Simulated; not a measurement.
# KTbS2, PBE: a self-consistent calculation at fixed positions

Program: an electronic-structure code (development build), plane waves with its own PAW datasets. The cell is strained, with displaced atoms. It was generated, and needn't be a real material.

## Input

Lengths are in Å, energies in eV and positions fractional. Keys for the starting density, mixing and convergence are left out.

```yaml
crystal:
  lattice:
    - [4.078996, -0.012486, 0.001277]
    - [-2.050311, 3.529109, -0.00098]
    - [-2.040804, 1.179822, 7.349894]
  atoms:
    - { symbol: K, position: [0.978752, 0.995604, 0.995186] }
    - { symbol: Tb, position: [0.497249, 0.496257, 0.500751] }
    - { symbol: S, position: [0.238543, 0.771609, 0.700883] }
    - { symbol: S, position: [0.720696, 0.214964, 0.298044] }
kpoints:
  mp_grid: { grid: [5, 5, 3], shift: [0.0, 0.5, 0.0] }
magnetization:
  spin_polarized: true
scf:
  occupations: { method: fermi_dirac }
hamiltonian:
  pseudopotentials: { kind: paw }
  xc: pbe
basis:
  ecutwfc: 420
```

## Result

- Free energy: -13293.1377 eV per cell, -3323.2844 eV per atom (its zero depends on the PAW datasets)
- Energy extrapolated to zero smearing: -13293.0842 eV per cell
- Valence electrons: 40
- k-points at the start of the run: 38
- Spin: collinear
- Total spin moment of the cell: about 6.0 μB

Electrons near each atom are the smooth valence density's integral over a sphere (radii in Å: K 1.40, Tb 1.40, S 1.32). The spheres may overlap, only waves up to 11 Å⁻¹ are summed, and the values aren't ionic charges. The spin moments are the program's own, from other spheres that don't overlap.

| Atom | Electrons | Spin moment, μB |
|---|---|---|
| K 1 | 7.85 | 0.00 |
| Tb 2 | 16.69 | 5.86 |
| S 3 | 5.39 | 0.02 |
| S 4 | 5.38 | 0.02 |

Long-wave Fourier components of the smooth valence density, as its integral over the cell times exp(-iG·r), in electrons:

| h k l | d, Å | Re | Im |
|---|---|---|---|
| 0 0 1 | 7.351 | -12.4 | 0.30 |
| 0 0 2 | 3.675 | 13.1 | 0.19 |
| 1 -1 -1 | 3.494 | -5.78 | 0.56 |
| 0 1 0 | 3.479 | -5.79 | -0.09 |
| 1 0 0 | 3.477 | -7.44 | 0.49 |
| 1 -1 0 | 3.371 | 11.6 | -0.05 |
| 0 1 1 | 3.356 | 11.6 | 0.27 |
| 1 0 -1 | 3.353 | 12.0 | 0.09 |
| 1 -1 -2 | 2.978 | 21.1 | 0.64 |
| 0 1 -1 | 2.969 | 21.1 | 0.49 |
| 1 0 1 | 2.968 | 21.5 | 1.64 |
| 1 -1 1 | 2.761 | -4.26 | 0.93 |
| 0 1 2 | 2.752 | -4.20 | 0.35 |
| 1 0 -2 | 2.751 | -3.32 | 0.41 |

This state isn't known to be the ground state. An open f shell has many self-consistent states, and a run often ends in a higher one.
